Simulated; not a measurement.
# Pd6Hg4As2, PBE with spin-orbit coupling: a self-consistent calculation at fixed positions

Program: an electronic-structure code (development build), plane waves with its own PAW datasets. The cell is a known structure type with other elements put in, at an estimated volume. It was generated, and needn't be a real material.

## Input

Lengths are in Å, energies in eV and positions fractional. Keys for the starting density, mixing and convergence are left out.

```yaml
crystal:
  lattice:
    - [5.733484, 3.317655, 0.0]
    - [5.733484, -3.317655, 0.0]
    - [0.0, 0.0, -5.616947]
  atoms:
    - { symbol: Pd, position: [0.946, 0.054, 0.979] }
    - { symbol: Pd, position: [0.054, 0.946, 0.479] }
    - { symbol: Hg, position: [0.6565, 0.9843, 0.693] }
    - { symbol: Hg, position: [0.3435, 0.0157, 0.193] }
    - { symbol: Hg, position: [0.0157, 0.3435, 0.693] }
    - { symbol: Hg, position: [0.9843, 0.6565, 0.193] }
    - { symbol: As, position: [0.291, 0.709, 0.795] }
    - { symbol: As, position: [0.709, 0.291, 0.295] }
    - { symbol: Pd, position: [0.4223, 0.3339, 0.0] }
    - { symbol: Pd, position: [0.5777, 0.6661, 0.5] }
    - { symbol: Pd, position: [0.6661, 0.5777, 0.0] }
    - { symbol: Pd, position: [0.3339, 0.4223, 0.5] }
kpoints:
  mp_grid: { grid: [3, 3, 3], shift: [0.0, 0.0, 0.0] }
magnetization:
  noncollinear: true
  spin_orbit: true
scf:
  occupations: { method: methfessel_paxton, width: 0.1386 }
hamiltonian:
  pseudopotentials: { kind: paw_fr }
  xc: pbe
basis:
  ecutwfc: 420
```

## Result

- Free energy: -106979.6853 eV per cell, -8914.9738 eV per atom (its zero depends on the PAW datasets)
- Energy extrapolated to zero smearing: -106979.6863 eV per cell
- Valence electrons: 218
- k-points at the start of the run: 8
- Spin: spinor wavefunctions, with every site's spin moment under 0.01 μB

Electrons near each atom are the smooth valence density's integral over a sphere (radii in Å: Pd 1.40, Hg 1.40, As 1.40). The spheres may overlap, only waves up to 11 Å⁻¹ are summed, and the values aren't ionic charges.

| Atom | Electrons |
|---|---|
| Pd 1 | 17.49 |
| Pd 2 | 17.49 |
| Hg 3 | 18.68 |
| Hg 4 | 18.68 |
| Hg 5 | 18.68 |
| Hg 6 | 18.68 |
| As 7 | 14.51 |
| As 8 | 14.51 |
| Pd 9 | 17.48 |
| Pd 10 | 17.48 |
| Pd 11 | 17.48 |
| Pd 12 | 17.48 |

Long-wave Fourier components of the smooth valence density, as its integral over the cell times exp(-iG·r), in electrons:

| h k l | d, Å | Re | Im |
|---|---|---|---|
| 0 1 0 | 5.743 | -5.45 | 0.00 |
| 1 0 0 | 5.743 | -5.45 | 0.00 |
| 1 1 0 | 5.734 | 16.5 | 0.00 |
| 0 1 1 | 4.016 | 0.33 | -6.16 |
| 0 1 -1 | 4.016 | -0.33 | -6.16 |
| 1 0 1 | 4.016 | -0.33 | 6.16 |
| 1 0 -1 | 4.016 | 0.33 | 6.16 |
| 1 -1 0 | 3.318 | 18.2 | 0.00 |
| 1 2 0 | 3.312 | 23.2 | 0.00 |
| 2 1 0 | 3.312 | 23.2 | 0.00 |
| 0 2 0 | 2.872 | 16.4 | 0.00 |
| 2 0 0 | 2.872 | 16.4 | 0.00 |
| 2 2 0 | 2.867 | -12.3 | 0.00 |
| 1 -1 1 | 2.857 | -50.5 | -21.8 |

This state isn't known to be the ground state.
